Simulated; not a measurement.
# Ir2O2Br2, RPBE: a self-consistent calculation at fixed positions

Program: an electronic-structure code (development build), plane waves with its own PAW datasets. The cell is a known structure type with other elements put in, then strained and with its atoms displaced. It was generated, and needn't be a real material.

## Input

Lengths are in Å, energies in eV and positions fractional. Keys for the starting density, mixing and convergence are left out.

```yaml
crystal:
  lattice:
    - [3.857476, -0.029663, -0.066692]
    - [-0.02656, 3.418896, -0.016257]
    - [-0.148842, -0.040521, 8.211857]
  atoms:
    - { symbol: Ir, position: [0.252345, 0.270517, 0.091014], spin: 1, spin_axis: [-0.86446, -0.05381, -0.49981] }
    - { symbol: Ir, position: [0.745927, 0.778533, 0.890216], spin: 1, spin_axis: [-0.20666, -0.3734, -0.90436] }
    - { symbol: O, position: [0.285163, 0.746965, 0.975276] }
    - { symbol: O, position: [0.773649, 0.242691, 0.024319] }
    - { symbol: Br, position: [0.235053, 0.786425, 0.320556] }
    - { symbol: Br, position: [0.728264, 0.297298, 0.6623] }
kpoints:
  mp_grid: { grid: [5, 5, 3], shift: [0.5, 0.5, 0.5] }
magnetization:
  noncollinear: true
  spin_orbit: false
scf:
  occupations: { method: fermi_dirac }
hamiltonian:
  pseudopotentials: { kind: paw }
  xc: rpbe
basis:
  ecutwfc: 420
```

## Result

- Free energy: -30608.5456 eV per cell, -5101.4243 eV per atom (its zero depends on the PAW datasets)
- Energy extrapolated to zero smearing: -30608.5091 eV per cell
- Valence electrons: 60
- k-points at the start of the run: 38
- Spin: spinor wavefunctions, with every site's spin moment under 0.01 μB

Electrons near each atom are the smooth valence density's integral over a sphere (radii in Å: Ir 1.40, O 0.95, Br 1.40). The spheres may overlap, only waves up to 11 Å⁻¹ are summed, and the values aren't ionic charges.

| Atom | Electrons |
|---|---|
| Ir 1 | 16.56 |
| Ir 2 | 16.38 |
| O 3 | 5.88 |
| O 4 | 5.85 |
| Br 5 | 6.15 |
| Br 6 | 6.16 |

Long-wave Fourier components of the smooth valence density, as its integral over the cell times exp(-iG·r), in electrons:

| h k l | d, Å | Re | Im |
|---|---|---|---|
| 0 0 1 | 8.208 | 30.6 | 1.18 |
| 0 0 2 | 4.104 | 12.3 | 0.42 |
| 1 0 0 | 3.855 | -1.01 | 0.05 |
| 1 0 -1 | 3.538 | 17.6 | 0.07 |
| 1 0 1 | 3.443 | -18.3 | -2.11 |
| 0 1 0 | 3.418 | 0.44 | -0.04 |
| 0 1 -1 | 3.167 | 8.80 | -0.97 |
| 0 1 1 | 3.144 | -7.59 | -0.10 |
| 1 0 -2 | 2.861 | 10.8 | -1.47 |
| 1 0 2 | 2.761 | -11.2 | -1.70 |
| 0 0 3 | 2.736 | 6.41 | -0.17 |
| 0 1 -2 | 2.640 | 22.1 | -5.73 |
| 0 1 2 | 2.614 | -21.9 | 1.02 |
| 1 -1 0 | 2.578 | 5.30 | 2.94 |

This state isn't known to be the ground state.
